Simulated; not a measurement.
# O3P2Rb2, PBE: a self-consistent calculation at fixed positions

Program: an electronic-structure code (development build), plane waves with its own PAW datasets. The cell is a known structure type with other elements put in, then strained and with its atoms displaced. It was generated, and needn't be a real material.

## Input

Lengths are in Å, energies in eV and positions fractional. Keys for the starting density, mixing and convergence are left out.

```yaml
crystal:
  lattice:
    - [3.072413, 5.382912, -0.057793]
    - [-3.01708, 5.350966, -0.073056]
    - [-0.00582, -3.640439, 4.847943]
  atoms:
    - { symbol: O, position: [0.005429, 0.995762, 0.502553] }
    - { symbol: O, position: [0.511087, 0.991964, 0.502651] }
    - { symbol: O, position: [0.998086, 0.513234, 0.505787] }
    - { symbol: P, position: [0.251122, 0.227562, 0.698929] }
    - { symbol: P, position: [0.764145, 0.761907, 0.294721] }
    - { symbol: Rb, position: [0.004305, 0.000462, 0.000828] }
    - { symbol: Rb, position: [0.505174, 0.502367, 0.505924] }
kpoints:
  mp_grid: { grid: [4, 4, 4], shift: [0.5, 0.5, 0.0] }
magnetization:
  spin_polarized: false
scf:
  occupations: { method: fermi_dirac }
  lower_state_search: "off"
hamiltonian:
  pseudopotentials: { kind: paw }
  xc: pbe
basis:
  ecutwfc: 420
```

## Result

- Free energy: -9746.3079 eV per cell, -1392.3297 eV per atom (its zero depends on the PAW datasets)
- Energy extrapolated to zero smearing: -9746.2313 eV per cell
- Valence electrons: 46
- k-points at the start of the run: 32
- Spin: not polarised

Electrons near each atom are the smooth valence density's integral over a sphere (radii in Å: O 0.95, P 1.39, Rb 1.40). The spheres may overlap, only waves up to 11 Å⁻¹ are summed, and the values aren't ionic charges.

| Atom | Electrons |
|---|---|
| O 1 | 5.50 |
| O 2 | 5.54 |
| O 3 | 5.52 |
| P 4 | 4.25 |
| P 5 | 4.34 |
| Rb 6 | 7.48 |
| Rb 7 | 7.47 |

Long-wave Fourier components of the smooth valence density, as its integral over the cell times exp(-iG·r), in electrons:

| h k l | d, Å | Re | Im |
|---|---|---|---|
| 1 1 -1 | 5.070 | 6.51 | -0.37 |
| 1 0 0 | 4.978 | 5.77 | 0.28 |
| 0 1 0 | 4.924 | 6.18 | 0.97 |
| 0 0 1 | 4.803 | -18.2 | 0.56 |
| 1 0 -1 | 4.296 | 0.98 | -0.16 |
| 0 1 -1 | 4.290 | 0.98 | -0.74 |
| 1 1 0 | 4.252 | 0.99 | 0.06 |
| 2 1 -1 | 3.098 | 7.60 | -0.36 |
| 1 2 -1 | 3.070 | 7.45 | 0.35 |
| 1 -1 0 | 3.045 | 7.39 | -0.61 |
| 1 1 -2 | 3.026 | 6.92 | -0.10 |
| 1 0 1 | 2.972 | 6.72 | -0.55 |
| 0 1 1 | 2.951 | 6.56 | -0.81 |
| 2 1 -2 | 2.627 | 3.34 | -0.38 |

This state isn't known to be the ground state.
